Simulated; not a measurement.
# Si3Er3Mn3, PBEsol: a self-consistent calculation at fixed positions

Program: an electronic-structure code (development build), plane waves with its own PAW datasets. The cell is a known structure type with other elements put in, then strained and with its atoms displaced. It was generated, and needn't be a real material.

## Input

Lengths are in Å, energies in eV and positions fractional. Keys for the starting density, mixing and convergence are left out.

```yaml
crystal:
  lattice:
    - [3.350661, 5.841077, -0.066179]
    - [-3.282582, 5.801772, 0.003615]
    - [-0.042556, -0.022025, 4.101342]
  atoms:
    - { symbol: Si, position: [0.982463, 0.004076, 0.50468] }
    - { symbol: Si, position: [0.350646, 0.335205, 0.020233] }
    - { symbol: Si, position: [0.652822, 0.666495, 0.985525] }
    - { symbol: Er, position: [0.567879, 0.431556, 0.49844] }
    - { symbol: Er, position: [0.417879, 0.996139, 0.52615] }
    - { symbol: Er, position: [0.996245, 0.57876, 0.492936] }
    - { symbol: Mn, position: [0.279303, 0.736082, 0.005059] }
    - { symbol: Mn, position: [0.743918, 0.018299, 0.01724] }
    - { symbol: Mn, position: [0.011863, 0.269623, 0.97624] }
kpoints:
  mp_grid: { grid: [3, 3, 5], shift: [0.0, 0.0, 0.5] }
magnetization:
  spin_polarized: false
scf:
  occupations: { method: fermi_dirac }
  lower_state_search: "off"
hamiltonian:
  pseudopotentials: { kind: paw }
  xc: pbesol
basis:
  ecutwfc: 420
```

## Result

- Free energy: -49389.4619 eV per cell, -5487.7180 eV per atom (its zero depends on the PAW datasets)
- Energy extrapolated to zero smearing: -49388.5937 eV per cell
- Valence electrons: 123
- k-points at the start of the run: 23
- Spin: not polarised

Electrons near each atom are the smooth valence density's integral over a sphere (radii in Å: Si 1.40, Er 1.40, Mn 1.40). The spheres may overlap, only waves up to 11 Å⁻¹ are summed, and the values aren't ionic charges.

| Atom | Electrons |
|---|---|
| Si 1 | 3.33 |
| Si 2 | 3.62 |
| Si 3 | 3.63 |
| Er 4 | 20.25 |
| Er 5 | 20.16 |
| Er 6 | 20.15 |
| Mn 7 | 14.56 |
| Mn 8 | 14.47 |
| Mn 9 | 14.42 |

Long-wave Fourier components of the smooth valence density, as the integral over the cell of the density times exp(-iG·r), in electrons:

| h k l | d, Å | Re | Im |
|---|---|---|---|
| 1 1 0 | 5.821 | -2.13 | -1.89 |
| 1 0 0 | 5.791 | -5.18 | -1.50 |
| 0 1 0 | 5.734 | -4.76 | 0.03 |
| 0 0 1 | 4.101 | -12.9 | 1.99 |
| 1 0 -1 | 3.384 | 15.3 | 0.85 |
| 1 1 -1 | 3.369 | 13.8 | 2.29 |
| 2 1 0 | 3.366 | -33.6 | 6.00 |
| 0 1 1 | 3.356 | 19.9 | -0.33 |
| 1 1 1 | 3.336 | 23.3 | -2.61 |
| 1 2 0 | 3.333 | -22.4 | -2.06 |
| 1 -1 0 | 3.316 | -25.6 | -1.53 |
| 0 1 -1 | 3.315 | 16.3 | -4.29 |
| 1 0 1 | 3.310 | 19.3 | -1.00 |
| 2 2 0 | 2.910 | 19.4 | 4.92 |

This state isn't known to be the ground state. Spin polarisation was switched off, and a magnetic state may lie much lower.
